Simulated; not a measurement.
# SmAs2O8Zr, PBE: a self-consistent calculation at fixed positions

Program: an electronic-structure code (development build), plane waves with its own PAW datasets. The cell is a known structure type with other elements put in, at an estimated volume. It was generated, and needn't be a real material.

## Input

Lengths are in Å, energies in eV and positions fractional. Keys for the starting density, mixing and convergence are left out.

```yaml
crystal:
  lattice:
    - [5.184759, 0.0, 0.0]
    - [-2.59238, 4.490134, 0.0]
    - [0.0, 0.0, 7.771919]
  atoms:
    - { symbol: Sm, position: [0.0, 0.0, 0.0] }
    - { symbol: As, position: [0.3333, 0.6667, 0.732] }
    - { symbol: As, position: [0.6667, 0.3333, 0.268] }
    - { symbol: O, position: [0.3333, 0.6667, 0.9298] }
    - { symbol: O, position: [0.6667, 0.3333, 0.0702] }
    - { symbol: Zr, position: [0.0, 0.0, 0.5] }
    - { symbol: O, position: [0.1745, 0.349, 0.6655] }
    - { symbol: O, position: [0.651, 0.8255, 0.6655] }
    - { symbol: O, position: [0.1745, 0.8255, 0.6655] }
    - { symbol: O, position: [0.349, 0.1745, 0.3345] }
    - { symbol: O, position: [0.8255, 0.651, 0.3345] }
    - { symbol: O, position: [0.8255, 0.1745, 0.3345] }
kpoints:
  mp_grid: { grid: [4, 4, 3], shift: [0.0, 0.0, 0.0] }
magnetization:
  spin_polarized: false
scf:
  occupations: { method: fermi_dirac }
  lower_state_search: "off"
hamiltonian:
  pseudopotentials: { kind: paw }
  xc: pbe
basis:
  ecutwfc: 420
```

## Result

- Free energy: -26673.3284 eV per cell, -2222.7774 eV per atom (its zero depends on the PAW datasets)
- Energy extrapolated to zero smearing: -26672.9072 eV per cell
- Valence electrons: 106
- k-points at the start of the run: 17
- Spin: not polarised

Electrons near each atom are the smooth valence density's integral over a sphere (radii in Å: Sm 1.40, As 1.40, O 0.95, Zr 1.40). The spheres may overlap, only waves up to 11 Å⁻¹ are summed, and the values aren't ionic charges.

| Atom | Electrons |
|---|---|
| Sm 1 | 13.57 |
| As 2 | 19.92 |
| As 3 | 19.92 |
| O 4 | 5.96 |
| O 5 | 5.96 |
| Zr 6 | 10.63 |
| O 7 | 6.12 |
| O 8 | 6.12 |
| O 9 | 6.12 |
| O 10 | 6.12 |
| O 11 | 6.12 |
| O 12 | 6.12 |

Long-wave Fourier components of the smooth valence density, as its integral over the cell times exp(-iG·r), in electrons:

| h k l | d, Å | Re | Im |
|---|---|---|---|
| 0 0 1 | 7.772 | -6.43 | 0.00 |
| 1 0 0 | 4.490 | 6.06 | 0.00 |
| 0 1 0 | 4.490 | 6.06 | 0.00 |
| 1 -1 0 | 4.490 | 6.04 | 0.00 |
| 0 1 1 | 3.888 | -33.6 | 0.00 |
| 0 1 -1 | 3.888 | 29.8 | 0.00 |
| 1 0 1 | 3.888 | 29.8 | 0.00 |
| 1 0 -1 | 3.888 | -33.6 | 0.00 |
| 1 -1 1 | 3.888 | -33.6 | 0.00 |
| 1 -1 -1 | 3.888 | 29.8 | 0.00 |
| 0 0 2 | 3.886 | -12.1 | 0.00 |
| 0 1 2 | 2.938 | 24.7 | 0.00 |
| 0 1 -2 | 2.938 | 14.1 | 0.00 |
| 1 0 2 | 2.938 | 14.1 | 0.00 |

This state isn't known to be the ground state.
